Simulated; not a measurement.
# YGe2Al2, BLYP: a self-consistent calculation at fixed positions

Program: an electronic-structure code (development build), plane waves with its own PAW datasets. The cell is strained, with displaced atoms. It was generated, and needn't be a real material.

## Input

Lengths are in Å, energies in eV and positions fractional. Keys for the starting density, mixing and convergence are left out.

```yaml
crystal:
  lattice:
    - [4.218386, -0.062499, 0.086622]
    - [-2.163319, 3.639356, 0.053832]
    - [0.137997, 0.1787, 6.665025]
  atoms:
    - { symbol: "Y", position: [0.003007, 0.003692, 0.001674] }
    - { symbol: Ge, position: [0.330893, 0.671187, 0.251952] }
    - { symbol: Ge, position: [0.674633, 0.348808, 0.73422] }
    - { symbol: Al, position: [0.328453, 0.667793, 0.642758] }
    - { symbol: Al, position: [0.663628, 0.331401, 0.362999] }
kpoints:
  mp_grid: { grid: [5, 5, 3], shift: [0.0, 0.0, 0.0] }
magnetization:
  spin_polarized: false
scf:
  occupations: { method: tetrahedron }
  lower_state_search: "off"
hamiltonian:
  pseudopotentials: { kind: paw }
  xc: blyp
basis:
  ecutwfc: 420
```

## Result

- Free energy: -13554.6506 eV per cell, -2710.9301 eV per atom (its zero depends on the PAW datasets)
- Valence electrons: 45
- k-points at the start of the run: 38
- Spin: not polarised

Electrons near each atom are the smooth valence density's integral over a sphere (radii in Å: Y 1.40, Ge 1.40, Al 1.40). The spheres may overlap, only waves up to 11 Å⁻¹ are summed, and the values aren't ionic charges.

| Atom | Electrons |
|---|---|
| Y 1 | 8.92 |
| Ge 2 | 13.33 |
| Ge 3 | 13.37 |
| Al 4 | 2.24 |
| Al 5 | 2.25 |

Long-wave Fourier components of the smooth valence density, as its integral over the cell times exp(-iG·r), in electrons:

| h k l | d, Å | Re | Im |
|---|---|---|---|
| 0 0 1 | 6.653 | 4.95 | -0.11 |
| 1 -1 0 | 3.689 | -5.38 | -0.49 |
| 0 1 0 | 3.603 | -5.96 | 0.57 |
| 1 0 0 | 3.589 | -4.74 | 0.04 |
| 0 0 2 | 3.327 | -14.9 | -1.91 |
| 1 0 1 | 3.246 | -10.4 | -0.62 |
| 0 1 1 | 3.243 | 23.2 | -0.54 |
| 1 -1 1 | 3.239 | 23.4 | 1.58 |
| 1 -1 -1 | 3.214 | -10.0 | 0.11 |
| 0 1 -1 | 3.098 | -9.60 | 1.69 |
| 1 0 -1 | 3.078 | 22.9 | -1.16 |
| 1 0 2 | 2.521 | 13.8 | 0.53 |
| 0 1 2 | 2.514 | 12.0 | 0.00 |
| 1 -1 2 | 2.482 | 11.2 | 0.84 |

This state isn't known to be the ground state.
